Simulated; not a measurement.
# Cs2Ni2I5V, PBE: a self-consistent calculation at fixed positions

Program: an electronic-structure code (development build), plane waves with its own PAW datasets. The cell is a crystal's, with a point defect. It was generated, and needn't be a real material.

## Input

Lengths are in Å, energies in eV and positions fractional. Keys for the starting density, mixing and convergence are left out.

```yaml
crystal:
  lattice:
    - [7.493042, -0.211236, 0.021713]
    - [-3.929457, 6.539411, 0.031336]
    - [0.01819, 0.040814, 6.554893]
  atoms:
    - { symbol: Cs, position: [0.334335, 0.669597, 0.745438] }
    - { symbol: Cs, position: [0.671395, 0.329635, 0.253176] }
    - { symbol: Ni, position: [0.98796, 0.003236, 0.001122], spin: 2.0 }
    - { symbol: Ni, position: [0.019129, 0.009007, 0.499612], spin: 2.0 }
    - { symbol: I, position: [0.161054, 0.32208, 0.251558] }
    - { symbol: V, position: [0.842538, 0.159468, 0.749732], spin: 2.0 }
    - { symbol: I, position: [0.690464, 0.842008, 0.261426] }
    - { symbol: I, position: [0.829123, 0.680603, 0.74688] }
    - { symbol: I, position: [0.148367, 0.841936, 0.248131] }
    - { symbol: I, position: [0.326512, 0.148004, 0.752694] }
kpoints:
  mp_grid: { grid: [3, 3, 3], shift: [0.5, 0.5, 0.0] }
magnetization:
  spin_polarized: true
scf:
  occupations: { method: gaussian, width: 0.1024 }
hamiltonian:
  pseudopotentials: { kind: paw }
  xc: pbe
total_charge: -1
basis:
  ecutwfc: 420
```

## Result

- Free energy: -63490.4450 eV per cell, -6349.0445 eV per atom (its zero depends on the PAW datasets)
- Energy extrapolated to zero smearing: -63490.4205 eV per cell
- Valence electrons: 153
- k-points at the start of the run: 14
- Spin: collinear
- Total spin moment of the cell: about 3.1 μB

Electrons near each atom are the smooth valence density's integral over a sphere (radii in Å: Cs 1.40, Ni 1.38, I 1.40, V 1.40). The spheres may overlap, only waves up to 11 Å⁻¹ are summed, and the values aren't ionic charges. The spin moments are the program's own, from other spheres that don't overlap.

| Atom | Electrons | Spin moment, μB |
|---|---|---|
| Cs 1 | 6.72 | 0.06 |
| Cs 2 | 6.72 | 0.02 |
| Ni 3 | 17.65 | -0.44 |
| Ni 4 | 17.71 | -0.47 |
| I 5 | 15.21 | -0.02 |
| V 6 | 11.81 | 2.97 |
| I 7 | 15.24 | -0.03 |
| I 8 | 15.19 | -0.03 |
| I 9 | 15.27 | -0.03 |
| I 10 | 15.21 | -0.03 |

Long-wave Fourier components of the smooth valence density, as its integral over the cell times exp(-iG·r), in electrons:

| h k l | d, Å | Re | Im |
|---|---|---|---|
| 1 -1 0 | 6.633 | 48.6 | -3.45 |
| 0 0 1 | 6.554 | -1.43 | -3.57 |
| 0 1 0 | 6.426 | 45.7 | 2.17 |
| 1 0 0 | 6.314 | 44.7 | -1.86 |
| 1 -1 -1 | 4.665 | -14.3 | 2.00 |
| 1 -1 1 | 4.659 | 13.0 | 0.90 |
| 0 1 1 | 4.619 | 8.40 | -1.31 |
| 1 0 1 | 4.574 | -8.65 | -2.68 |
| 0 1 -1 | 4.559 | -8.41 | 0.44 |
| 1 0 -1 | 4.521 | 9.35 | 6.25 |
| 1 -2 0 | 3.812 | 17.2 | -3.52 |
| 2 -1 0 | 3.742 | 17.0 | 2.83 |
| 1 1 0 | 3.630 | 12.1 | -1.34 |
| 2 -2 0 | 3.316 | -7.97 | 2.81 |

This state isn't known to be the ground state.
